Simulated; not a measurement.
# Bi2Mg2Na2, PBE: a self-consistent calculation at fixed positions

Program: an electronic-structure code (development build), plane waves with its own PAW datasets. The cell is a known structure type with other elements put in, then strained and with its atoms displaced. It was generated, and needn't be a real material.

## Input

Lengths are in Å, energies in eV and positions fractional. Keys for the starting density, mixing and convergence are left out.

```yaml
crystal:
  lattice:
    - [2.273688, 3.86654, 0.026301]
    - [-2.298078, 3.880622, 0.093833]
    - [-0.127726, 0.131181, 8.503304]
  atoms:
    - { symbol: Bi, position: [0.31078, 0.31769, 0.7081] }
    - { symbol: Bi, position: [0.653405, 0.681759, 0.264484] }
    - { symbol: Mg, position: [0.985984, 0.056422, 0.992363] }
    - { symbol: Mg, position: [0.90602, 0.071101, 0.514199] }
    - { symbol: Na, position: [0.345226, 0.292706, 0.237634] }
    - { symbol: Na, position: [0.676189, 0.638711, 0.751036] }
kpoints:
  mp_grid: { grid: [5, 5, 2], shift: [0.5, 0.0, 0.5] }
magnetization:
  spin_polarized: false
scf:
  occupations: { method: fermi_dirac }
  lower_state_search: "off"
hamiltonian:
  pseudopotentials: { kind: paw }
  xc: pbe
basis:
  ecutwfc: 420
```

## Result

- Free energy: -31611.8415 eV per cell, -5268.6403 eV per atom (its zero depends on the PAW datasets)
- Energy extrapolated to zero smearing: -31611.8094 eV per cell
- Valence electrons: 68
- k-points at the start of the run: 25
- Spin: not polarised

Electrons near each atom are the smooth valence density's integral over a sphere (radii in Å: Bi 1.40, Mg 1.40, Na 1.40). The spheres may overlap, only waves up to 11 Å⁻¹ are summed, and the values aren't ionic charges.

| Atom | Electrons |
|---|---|
| Bi 1 | 13.08 |
| Bi 2 | 13.02 |
| Mg 3 | 8.66 |
| Mg 4 | 8.79 |
| Na 5 | 8.72 |
| Na 6 | 8.69 |

Long-wave Fourier components of the smooth valence density, as the integral over the cell of the density times exp(-iG·r), in electrons:

| h k l | d, Å | Re | Im |
|---|---|---|---|
| 0 0 1 | 8.498 | -4.10 | 0.88 |
| 0 0 2 | 4.249 | -18.9 | -5.22 |
| 0 1 0 | 3.946 | -0.62 | -7.62 |
| 1 0 0 | 3.926 | -2.61 | 4.47 |
| 1 1 0 | 3.872 | -4.41 | -3.45 |
| 0 1 1 | 3.636 | 6.64 | 0.03 |
| 1 0 -1 | 3.578 | -1.22 | -6.08 |
| 1 1 1 | 3.565 | -1.16 | -2.47 |
| 1 0 1 | 3.551 | 5.77 | 1.26 |
| 0 1 -1 | 3.523 | -3.40 | 3.17 |
| 1 1 -1 | 3.483 | 4.02 | -4.96 |
| 0 1 2 | 2.953 | 18.4 | -4.28 |
| 1 1 2 | 2.907 | 33.7 | 3.87 |
| 1 0 -2 | 2.898 | 30.6 | 3.09 |

This state isn't known to be the ground state.
